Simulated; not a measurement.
# N2, a composed functional: a self-consistent calculation at fixed positions

Program: an electronic-structure code (development build), plane waves with its own PAW datasets. The system is an isolated atom, molecule or cluster in a periodic box.

## Input

Lengths are in Å, energies in eV and positions fractional. Keys for the starting density, mixing and convergence are left out.

```yaml
crystal:
  lattice:
    - [11.926519, 0.0, 0.0]
    - [0.0, 10.755687, 0.0]
    - [0.0, 0.0, 11.052954]
  atoms:
    - { symbol: "N", position: [0.577848712, 0.504149322, 0.544512161], spin: 2.0 }
    - { symbol: "N", position: [0.422151288, 0.495850678, 0.455487839], spin: 2.0 }
kpoints:
  mp_grid: { grid: [1, 1, 1], shift: [0, 0, 0] }
magnetization:
  spin_polarized: true
scf:
  occupations: { method: fermi_dirac }
hamiltonian:
  pseudopotentials: { kind: paw }
  xc: { preset: r2scan0, exx: 0.076 }
basis:
  ecutwfc: 500
```

## Result

- Free energy: -760.5545 eV per cell, -380.2772 eV per atom (its zero depends on the PAW datasets)
- Valence electrons: 10
- Spin: collinear
- Total spin moment of the cell: about 0.0 μB

Electrons near each atom are the smooth valence density's integral over a sphere (radii in Å: N 1.02). The spheres may overlap, only waves up to 11 Å⁻¹ are summed, and the values aren't ionic charges. The spin moments are the program's own, from other spheres that don't overlap.

| Atom | Electrons | Spin moment, μB |
|---|---|---|
| N 1 | 4.07 | 2.08 |
| N 2 | 4.07 | -2.08 |

Long-wave Fourier components of the smooth valence density, as its integral over the cell times exp(-iG·r), in electrons:

| h k l | d, Å | Re | Im |
|---|---|---|---|
| 1 0 0 | 11.927 | -8.55 | 0.00 |
| 0 0 1 | 11.053 | -9.26 | 0.00 |
| 0 1 0 | 10.756 | -9.62 | 0.00 |
| 1 0 1 | 8.107 | 6.70 | 0.00 |
| 1 0 -1 | 8.107 | 9.15 | 0.00 |
| 1 1 0 | 7.987 | 8.11 | 0.00 |
| 1 -1 0 | 7.987 | 8.34 | 0.00 |
| 0 1 1 | 7.708 | 8.85 | 0.00 |
| 0 1 -1 | 7.708 | 8.99 | 0.00 |
| 1 1 1 | 6.474 | -6.29 | 0.00 |
| 1 1 -1 | 6.474 | -8.76 | 0.00 |
| 1 -1 1 | 6.474 | -6.62 | 0.00 |
| 1 -1 -1 | 6.474 | -8.85 | 0.00 |
| 2 0 0 | 5.963 | 4.91 | 0.00 |

This state isn't known to be the ground state.
